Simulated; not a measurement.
# Ir8Ho4, PBE +U: a self-consistent calculation at fixed positions

Program: an electronic-structure code (development build), plane waves with its own PAW datasets. The cell is a known structure type with other elements put in, at an estimated volume. It was generated, and needn't be a real material.

## Input

Lengths are in Å, energies in eV and positions fractional. Keys for the starting density, mixing and convergence are left out.

```yaml
crystal:
  lattice:
    - [0.0, 3.78764502, 3.78764502]
    - [7.57529004, 0.0, 7.57529004]
    - [3.78764502, 3.78764502, 0.0]
  atoms:
    - { symbol: Ir, position: [0.625, 0.3125, 0.625], spin: 1.0 }
    - { symbol: Ir, position: [0.625, 0.8125, 0.625], spin: 1.0 }
    - { symbol: Ir, position: [0.125, 0.3125, 0.625], spin: 1.0 }
    - { symbol: Ir, position: [0.125, 0.8125, 0.625], spin: 1.0 }
    - { symbol: Ir, position: [0.625, 0.3125, 0.125], spin: 1.0 }
    - { symbol: Ir, position: [0.625, 0.8125, 0.125], spin: 1.0 }
    - { symbol: Ir, position: [0.625, 0.0625, 0.625], spin: 1.0 }
    - { symbol: Ir, position: [0.625, 0.5625, 0.625], spin: 1.0 }
    - { symbol: Ho, position: [0.0, 0.0, 0.0], spin: 4.0 }
    - { symbol: Ho, position: [0.0, 0.5, 0.0], spin: 4.0 }
    - { symbol: Ho, position: [0.25, 0.125, 0.25], spin: 4.0 }
    - { symbol: Ho, position: [0.25, 0.625, 0.25], spin: 4.0 }
kpoints:
  mp_grid: { grid: [4, 2, 4], shift: [0.0, 0.5, 0.0] }
magnetization:
  spin_polarized: true
scf:
  occupations: { method: fermi_dirac }
hamiltonian:
  pseudopotentials: { kind: paw }
  xc: pbe
  hubbard:
    projectors: all-electron-ortho-atomic
    sites: [{ species: Ho, l: f, u_eff: 2.7 }]
basis:
  ecutwfc: 420
```

## Result

- Free energy: -140767.1850 eV per cell, -11730.5988 eV per atom (its zero depends on the PAW datasets)
- Energy extrapolated to zero smearing: -140767.0138 eV per cell
- Valence electrons: 220
- k-points at the start of the run: 16 (the crystal's symmetry wasn't imposed)
- Spin: collinear

Electrons near each atom are the smooth valence density's integral over a sphere (radii in Å: Ir 1.40, Ho 1.40). The spheres may overlap, only waves up to 11 Å⁻¹ are summed, and the values aren't ionic charges. The spin moments are the program's own, from other spheres that don't overlap.

| Atom | Electrons | Spin moment, μB |
|---|---|---|
| Ir 1 | 16.12 | -0.01 |
| Ir 2 | 16.12 | -0.01 |
| Ir 3 | 16.12 | -0.01 |
| Ir 4 | 16.12 | -0.01 |
| Ir 5 | 16.12 | -0.01 |
| Ir 6 | 16.12 | -0.01 |
| Ir 7 | 16.12 | -0.01 |
| Ir 8 | 16.12 | 0.00 |
| Ho 9 | 18.86 | 3.93 |
| Ho 10 | 18.86 | 3.93 |
| Ho 11 | 18.86 | 3.93 |
| Ho 12 | 18.86 | 3.93 |

Long-wave Fourier components of the smooth valence density, as its integral over the cell times exp(-iG·r), in electrons:

| h k l | d, Å | Re | Im |
|---|---|---|---|
| 1 2 1 | 4.374 | -3.93 | -3.93 |
| 0 0 1 | 4.374 | -3.93 | 3.93 |
| 0 2 0 | 4.374 | -3.94 | 3.94 |
| 1 0 0 | 4.374 | -3.93 | 3.93 |
| 1 2 2 | 2.678 | 49.0 | 0.00 |
| 1 -2 0 | 2.678 | 49.0 | 0.00 |
| 0 2 -1 | 2.678 | 49.0 | 0.00 |
| 1 0 -1 | 2.678 | 49.0 | 0.00 |
| 1 4 1 | 2.678 | 49.0 | 0.00 |
| 2 2 1 | 2.678 | 49.0 | 0.00 |
| 0 2 2 | 2.284 | 41.5 | 41.5 |
| 0 4 1 | 2.284 | 41.5 | 41.6 |
| 1 0 2 | 2.284 | 41.5 | 41.5 |
| 1 4 2 | 2.284 | 41.5 | -41.5 |

This state isn't known to be the ground state. An open f shell has many self-consistent states, and a run often ends in a higher one.
